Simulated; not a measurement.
# Pa, PBEsol with spin-orbit coupling: a self-consistent calculation at fixed positions

Program: an electronic-structure code (development build), plane waves with its own PAW datasets. The cell matches entry 2310022 of the Crystallography Open Database, at 1.024 times its volume per atom.

## Input

Lengths are in Å, energies in eV and positions fractional. Keys for the starting density, mixing and convergence are left out.

```yaml
crystal:
  lattice:
    - [-1.978227, 1.978227, 1.631974]
    - [1.978227, -1.978227, 1.631974]
    - [1.978227, 1.978227, -1.631974]
  atoms:
    - { symbol: Pa, position: [0.0, 0.0, 0.0] }
kpoints:
  mp_grid: { grid: [7, 7, 6], shift: [0.5, 0.5, 0.5] }
magnetization:
  noncollinear: true
  spin_orbit: true
scf:
  occupations: { method: cold, width: 0.0413 }
hamiltonian:
  pseudopotentials: { kind: paw_fr }
  xc: pbesol
basis:
  ecutwfc: 420
```

## Result

- Free energy: -13543.9416 eV per cell, -13543.9416 eV per atom (its zero depends on the PAW datasets)
- Energy extrapolated to zero smearing: -13543.9414 eV per cell
- Valence electrons: 13
- k-points at the start of the run: 84
- Spin: spinor wavefunctions, with every site's spin moment under 0.01 μB

Electrons near each atom are the smooth valence density's integral over a sphere (radii in Å: Pa 1.40). The spheres may overlap, only waves up to 11 Å⁻¹ are summed, and the values aren't ionic charges.

| Atom | Electrons |
|---|---|
| Pa 1 | 9.93 |

Long-wave Fourier components of the smooth valence density, as its integral over the cell times exp(-iG·r), in electrons:

| h k l | d, Å | Re | Im |
|---|---|---|---|
| 0 0 1 | 2.798 | 4.07 | 0.00 |
| 1 -1 0 | 2.798 | 4.03 | 0.00 |
| 1 0 0 | 2.518 | 3.17 | 0.00 |
| 0 1 0 | 2.518 | 3.17 | 0.00 |
| 0 1 -1 | 2.518 | 3.16 | 0.00 |
| 1 0 -1 | 2.518 | 3.16 | 0.00 |
| 1 -1 1 | 1.978 | 1.54 | 0.00 |
| 1 -1 -1 | 1.978 | 1.54 | 0.00 |
| 1 1 -1 | 1.632 | 0.63 | 0.00 |
| 1 0 1 | 1.556 | 0.41 | 0.00 |
| 0 1 1 | 1.556 | 0.41 | 0.00 |
| 0 1 -2 | 1.556 | 0.41 | 0.00 |
| 1 0 -2 | 1.556 | 0.41 | 0.00 |
| 1 -2 0 | 1.556 | 0.41 | 0.00 |

This state isn't known to be the ground state.
